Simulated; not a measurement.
# Lu2Ga2O8, PBE: a self-consistent calculation at fixed positions

Program: an electronic-structure code (development build), plane waves with its own PAW datasets. The cell is a slab in vacuum. It was generated, and needn't be a real material.

## Input

Lengths are in Å, energies in eV and positions fractional. Keys for the starting density, mixing and convergence are left out.

```yaml
crystal:
  lattice:
    - [5.800792, 0.0, 0.0]
    - [-1.635475, -5.596759, 0.0]
    - [0.0, 0.0, 12.620127]
  atoms:
    - { symbol: Lu, position: [0.954032, 0.588872, 0.157658] }
    - { symbol: Lu, position: [0.336685, 0.162405, 0.076345] }
    - { symbol: Ga, position: [0.577359, 0.951979, 0.25983] }
    - { symbol: Ga, position: [0.164558, 0.303666, 0.358882] }
    - { symbol: O, position: [0.645732, 0.170173, 0.185585] }
    - { symbol: O, position: [0.206172, 0.306148, 0.198626] }
    - { symbol: O, position: [0.284569, 0.79867, 0.176234] }
    - { symbol: O, position: [0.959084, 0.511308, 0.345851] }
    - { symbol: O, position: [0.615978, 0.509495, 0.036236] }
    - { symbol: O, position: [0.748988, 0.748838, 0.242863] }
    - { symbol: O, position: [0.975617, 0.898051, 0.046781] }
    - { symbol: O, position: [0.11451, 0.410683, 0.025879] }
kpoints:
  mp_grid: { grid: [3, 3, 1], shift: [0.5, 0.0, 0.0] }
magnetization:
  spin_polarized: false
scf:
  occupations: { method: fermi_dirac }
  lower_state_search: "off"
hamiltonian:
  pseudopotentials: { kind: paw }
  xc: pbe
basis:
  ecutwfc: 420
```

## Result

- Free energy: -41561.0437 eV per cell, -3463.4203 eV per atom (its zero depends on the PAW datasets)
- Energy extrapolated to zero smearing: -41560.7493 eV per cell
- Valence electrons: 124
- k-points at the start of the run: 5
- Spin: not polarised

Electrons near each atom are the smooth valence density's integral over a sphere (radii in Å: Lu 1.40, Ga 1.40, O 0.95). The spheres may overlap, only waves up to 11 Å⁻¹ are summed, and the values aren't ionic charges.

| Atom | Electrons |
|---|---|
| Lu 1 | 23.25 |
| Lu 2 | 23.13 |
| Ga 3 | 13.89 |
| Ga 4 | 11.88 |
| O 5 | 5.86 |
| O 6 | 5.58 |
| O 7 | 5.65 |
| O 8 | 5.43 |
| O 9 | 5.33 |
| O 10 | 5.65 |
| O 11 | 5.38 |
| O 12 | 5.35 |

Long-wave Fourier components of the smooth valence density, as its integral over the cell times exp(-iG·r), in electrons:

| h k l | d, Å | Re | Im |
|---|---|---|---|
| 0 0 1 | 12.620 | 47.3 | -85.0 |
| 0 0 2 | 6.310 | -14.5 | -40.9 |
| 0 1 0 | 5.597 | -9.35 | -12.2 |
| 1 0 0 | 5.568 | 13.5 | -15.1 |
| 0 1 1 | 5.116 | -1.75 | 1.40 |
| 0 1 -1 | 5.116 | 2.29 | -9.60 |
| 1 0 1 | 5.094 | -4.93 | -18.8 |
| 1 0 -1 | 5.094 | 3.51 | 0.33 |
| 1 -1 0 | 4.654 | -3.50 | -18.8 |
| 1 -1 1 | 4.366 | -3.58 | -17.4 |
| 1 -1 -1 | 4.366 | 12.0 | -40.2 |
| 0 0 3 | 4.207 | -4.38 | -17.7 |
| 0 1 2 | 4.187 | 2.55 | -16.9 |
| 0 1 -2 | 4.187 | -4.82 | -15.1 |

This state isn't known to be the ground state.
